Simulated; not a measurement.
# OV, PBEsol: a self-consistent calculation at fixed positions

Program: an electronic-structure code (development build), plane waves with its own PAW datasets. The cell is a known structure type with other elements put in, then strained and with its atoms displaced. It was generated, and needn't be a real material.

## Input

Lengths are in Å, energies in eV and positions fractional. Keys for the starting density, mixing and convergence are left out.

```yaml
crystal:
  lattice:
    - [-0.001314, 2.096253, 2.096092]
    - [2.093946, 0.000612, 2.094166]
    - [2.094597, 2.094977, -3.8e-05]
  atoms:
    - { symbol: O, position: [0.950178, 0.004843, 0.965866] }
    - { symbol: V, position: [0.490645, 0.549984, 0.493496] }
kpoints:
  mp_grid: { grid: [7, 7, 7], shift: [0.5, 0.0, 0.0] }
magnetization:
  spin_polarized: false
scf:
  occupations: { method: fermi_dirac }
  lower_state_search: "off"
hamiltonian:
  pseudopotentials: { kind: paw }
  xc: pbesol
basis:
  ecutwfc: 420
```

## Result

- Free energy: -3446.5849 eV per cell, -1723.2925 eV per atom (its zero depends on the PAW datasets)
- Energy extrapolated to zero smearing: -3446.5482 eV per cell
- Valence electrons: 19
- k-points at the start of the run: 172
- Spin: not polarised

Electrons near each atom are the smooth valence density's integral over a sphere (radii in Å: O 0.95, V 1.40). The spheres may overlap, only waves up to 11 Å⁻¹ are summed, and the values aren't ionic charges.

| Atom | Electrons |
|---|---|
| O 1 | 5.80 |
| V 2 | 12.95 |

Long-wave Fourier components of the smooth valence density, as its integral over the cell times exp(-iG·r), in electrons:

| h k l | d, Å | Re | Im |
|---|---|---|---|
| 1 0 0 | 2.421 | -3.49 | 0.76 |
| 0 0 1 | 2.419 | -3.39 | 0.53 |
| 1 1 1 | 2.419 | -3.58 | 3.33 |
| 0 1 0 | 2.418 | -2.96 | 2.09 |
| 1 0 1 | 2.095 | 8.77 | 2.20 |
| 1 1 0 | 2.095 | 8.90 | -0.65 |
| 0 1 1 | 2.095 | 8.95 | -1.06 |
| 2 1 1 | 1.482 | 4.83 | 0.73 |
| 1 0 -1 | 1.482 | 5.43 | 0.24 |
| 1 -1 0 | 1.482 | 5.08 | 1.93 |
| 1 1 2 | 1.481 | 4.94 | 0.53 |
| 0 1 -1 | 1.481 | 5.15 | -1.70 |
| 1 2 1 | 1.481 | 4.73 | -1.03 |
| 2 1 0 | 1.264 | -1.58 | 1.12 |

This state isn't known to be the ground state.
